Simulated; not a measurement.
# Ag2Cd3Se4N2Br2, PBE: a self-consistent calculation at fixed positions

Program: an electronic-structure code (development build), plane waves with its own PAW datasets. The cell is a stack of two films. It was generated, and needn't be a real material.

## Input

Lengths are in Å, energies in eV and positions fractional. Keys for the starting density, mixing and convergence are left out.

```yaml
crystal:
  lattice:
    - [4.084034, -0.052249, 0.030209]
    - [0.085811, -6.328124, -0.02019]
    - [0.100468, 0.040884, 13.277941]
  atoms:
    - { symbol: Ag, position: [0.910056, 0.521977, 0.061055] }
    - { symbol: Ag, position: [0.370324, 0.680158, 0.320077] }
    - { symbol: Cd, position: [0.381604, 0.02609, 0.06166] }
    - { symbol: Cd, position: [0.882942, 0.162501, 0.313468] }
    - { symbol: Se, position: [0.912291, 0.873617, 0.185506] }
    - { symbol: Se, position: [0.413677, 0.025803, 0.439325] }
    - { symbol: Se, position: [0.391374, 0.33183, 0.197409] }
    - { symbol: Se, position: [0.914311, 0.477486, 0.45111] }
    - { symbol: Cd, position: [0.6728, 0.09975, 0.929311] }
    - { symbol: "N", position: [0.680288, 0.857859, 0.617357] }
    - { symbol: "N", position: [0.692218, 0.346149, 0.822397] }
    - { symbol: Br, position: [0.215513, 0.330769, 0.606592] }
    - { symbol: Br, position: [0.179087, 0.855753, 0.825235] }
kpoints:
  mp_grid: { grid: [5, 3, 2], shift: [0.5, 0.0, 0.0] }
magnetization:
  spin_polarized: false
scf:
  occupations: { method: fermi_dirac, width: 0.1387 }
  lower_state_search: "off"
hamiltonian:
  pseudopotentials: { kind: paw }
  xc: pbe
basis:
  ecutwfc: 420
```

## Result

- Free energy: -68140.9822 eV per cell, -5241.6140 eV per atom (its zero depends on the PAW datasets)
- Energy extrapolated to zero smearing: -68140.4994 eV per cell
- Valence electrons: 186
- k-points at the start of the run: 16
- Spin: not polarised

Electrons near each atom are the smooth valence density's integral over a sphere (radii in Å: Ag 1.40, Cd 1.40, Se 1.40, N 1.02, Br 1.40). The spheres may overlap, only waves up to 11 Å⁻¹ are summed, and the values aren't ionic charges.

| Atom | Electrons |
|---|---|
| Ag 1 | 17.79 |
| Ag 2 | 17.90 |
| Cd 3 | 19.05 |
| Cd 4 | 18.81 |
| Se 5 | 15.02 |
| Se 6 | 14.73 |
| Se 7 | 14.99 |
| Se 8 | 14.69 |
| Cd 9 | 19.10 |
| N 10 | 4.03 |
| N 11 | 4.24 |
| Br 12 | 5.84 |
| Br 13 | 5.90 |

Long-wave Fourier components of the smooth valence density, as its integral over the cell times exp(-iG·r), in electrons:

| h k l | d, Å | Re | Im |
|---|---|---|---|
| 0 0 1 | 13.277 | 15.5 | -62.4 |
| 0 0 2 | 6.638 | 9.37 | 12.7 |
| 0 1 0 | 6.326 | 21.5 | -18.3 |
| 0 1 -1 | 5.726 | 15.1 | -6.15 |
| 0 1 1 | 5.697 | 15.7 | -3.89 |
| 0 1 -2 | 4.595 | -3.24 | -16.6 |
| 0 1 2 | 4.565 | 11.6 | 2.82 |
| 0 0 3 | 4.426 | 5.72 | -8.17 |
| 1 0 0 | 4.083 | -4.28 | 8.82 |
| 1 0 1 | 3.919 | -13.0 | 5.88 |
| 1 0 -1 | 3.886 | 4.47 | 15.8 |
| 0 1 -3 | 3.638 | -5.35 | -9.96 |
| 0 1 3 | 3.615 | 13.9 | 12.2 |
| 1 0 2 | 3.501 | -14.7 | 0.20 |

This state isn't known to be the ground state.
